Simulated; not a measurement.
# CoN6C6H3, PBE: a self-consistent calculation at fixed positions

Program: an electronic-structure code (development build), plane waves with its own PAW datasets. The cell is disordered. It was generated, and needn't be a real material.

## Input

Lengths are in Å, energies in eV and positions fractional. Keys for the starting density, mixing and convergence are left out.

```yaml
crystal:
  lattice:
    - [6.512802, -0.688934, -0.152257]
    - [0.358458, 5.823678, -0.426479]
    - [0.6792, 0.093645, 6.041133]
  atoms:
    - { symbol: Co, position: [0.408995, 0.000796, 0.857462] }
    - { symbol: "N", position: [0.106014, 0.334182, 0.003718] }
    - { symbol: "N", position: [0.877218, 0.404969, 0.337878] }
    - { symbol: "N", position: [0.427532, 0.5052, 0.848037] }
    - { symbol: "N", position: [0.952176, 0.818153, 0.375904] }
    - { symbol: "N", position: [0.106562, 0.555463, 0.609059] }
    - { symbol: "N", position: [0.65455, 0.728297, 0.143058] }
    - { symbol: C, position: [0.621163, 0.085327, 0.410638] }
    - { symbol: C, position: [0.734012, 0.342299, 0.974746] }
    - { symbol: C, position: [0.26931, 0.203548, 0.326676] }
    - { symbol: C, position: [0.854614, 0.001756, 0.738621] }
    - { symbol: C, position: [0.021075, 0.739812, 0.977657] }
    - { symbol: C, position: [0.280868, 0.63356, 0.237937] }
    - { symbol: H, position: [0.126839, 0.204763, 0.657479] }
    - { symbol: H, position: [0.411935, 0.483627, 0.505489] }
    - { symbol: H, position: [0.869724, 0.039615, 0.121304] }
kpoints:
  mp_grid: { grid: [3, 3, 3], shift: [0.5, 0.0, 0.5] }
magnetization:
  spin_polarized: false
scf:
  occupations: { method: fermi_dirac }
  lower_state_search: "off"
hamiltonian:
  pseudopotentials: { kind: paw }
  xc: pbe
basis:
  ecutwfc: 420
```

## Result

- Free energy: -8913.4010 eV per cell, -557.0876 eV per atom (its zero depends on the PAW datasets)
- Energy extrapolated to zero smearing: -8913.1230 eV per cell
- Valence electrons: 74
- k-points at the start of the run: 14
- Spin: not polarised

Electrons near each atom are the smooth valence density's integral over a sphere (radii in Å: Co 1.39, N 1.02, C 1.06, H 0.66). The spheres may overlap, only waves up to 11 Å⁻¹ are summed, and the values aren't ionic charges.

| Atom | Electrons |
|---|---|
| Co 1 | 15.59 |
| N 2 | 4.09 |
| N 3 | 4.04 |
| N 4 | 4.10 |
| N 5 | 4.06 |
| N 6 | 4.07 |
| N 7 | 4.06 |
| C 8 | 2.84 |
| C 9 | 2.83 |
| C 10 | 2.85 |
| C 11 | 2.87 |
| C 12 | 2.86 |
| C 13 | 2.83 |
| H 14 | 0.41 |
| H 15 | 0.39 |
| H 16 | 0.39 |

Long-wave Fourier components of the smooth valence density, as the integral over the cell of the density times exp(-iG·r), in electrons:

| h k l | d, Å | Re | Im |
|---|---|---|---|
| 1 0 0 | 6.522 | -3.02 | -6.94 |
| 0 0 1 | 6.051 | 12.0 | 4.41 |
| 0 1 0 | 5.839 | 5.17 | 0.68 |
| 1 0 1 | 4.635 | -0.98 | -13.7 |
| 1 -1 0 | 4.434 | -10.7 | -1.83 |
| 0 1 -1 | 4.303 | 2.15 | -9.62 |
| 1 1 0 | 4.270 | -13.2 | 0.96 |
| 1 0 -1 | 4.260 | -18.2 | 5.67 |
| 0 1 1 | 4.106 | 6.38 | 9.61 |
| 1 -1 1 | 3.747 | 0.49 | -9.14 |
| 1 1 1 | 3.524 | -3.81 | -13.0 |
| 1 1 -1 | 3.455 | -5.27 | -6.55 |
| 1 -1 -1 | 3.428 | -4.70 | 5.74 |
| 2 0 0 | 3.261 | 6.11 | 10.7 |

This state isn't known to be the ground state. Spin polarisation was switched off, and a magnetic state may lie much lower.
